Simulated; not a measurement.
# Ge2, r2SCAN: a self-consistent calculation at fixed positions

Program: an electronic-structure code (development build), plane waves with its own PAW datasets. The cell is a crystal's, with a point defect. It was generated, and needn't be a real material.

## Input

Lengths are in Å, energies in eV and positions fractional. Keys for the starting density, mixing and convergence are left out.

```yaml
crystal:
  lattice:
    - [3.389497, 0.015439, -0.002593]
    - [0.015439, 3.402834, -0.017493]
    - [-0.002593, -0.017493, 3.293219]
  atoms:
    - { symbol: Ge, position: [0.997079, 0.991753, 0.002143] }
    - { symbol: Ge, position: [0.497321, 0.501645, 0.519676] }
kpoints:
  mp_grid: { grid: [5, 5, 6], shift: [0.0, 0.0, 0.0] }
magnetization:
  spin_polarized: false
scf:
  occupations: { method: tetrahedron }
  lower_state_search: "off"
hamiltonian:
  pseudopotentials: { kind: paw }
  xc: r2scan
basis:
  ecutwfc: 500
```

## Result

- Free energy: -8604.6150 eV per cell, -4302.3075 eV per atom (its zero depends on the PAW datasets)
- Valence electrons: 28
- k-points at the start of the run: 76
- Spin: not polarised

Electrons near each atom are the smooth valence density's integral over a sphere (radii in Å: Ge 1.40). The spheres may overlap, only waves up to 11 Å⁻¹ are summed, and the values aren't ionic charges.

| Atom | Electrons |
|---|---|
| Ge 1 | 12.69 |
| Ge 2 | 12.69 |

Long-wave Fourier components of the smooth valence density, as its integral over the cell times exp(-iG·r), in electrons:

| h k l | d, Å | Re | Im |
|---|---|---|---|
| 0 1 0 | 3.403 | -0.01 | 0.64 |
| 0 0 1 | 3.293 | 0.08 | 1.12 |
| 1 1 0 | 2.412 | 16.7 | 0.64 |
| 1 -1 0 | 2.390 | 16.6 | -0.05 |
| 0 1 -1 | 2.379 | 16.5 | 1.48 |
| 1 0 -1 | 2.364 | 16.4 | 1.42 |
| 1 0 1 | 2.360 | 16.4 | -0.84 |
| 0 1 1 | 2.354 | 16.4 | -0.78 |
| 1 1 -1 | 1.954 | 0.04 | -0.33 |
| 1 -1 1 | 1.940 | 0.03 | 0.35 |
| 1 1 1 | 1.938 | 0.04 | 1.22 |
| 1 -1 -1 | 1.929 | 0.08 | -1.19 |
| 0 2 0 | 1.701 | 12.6 | 0.52 |
| 2 0 0 | 1.695 | 12.6 | 0.44 |

This state isn't known to be the ground state.
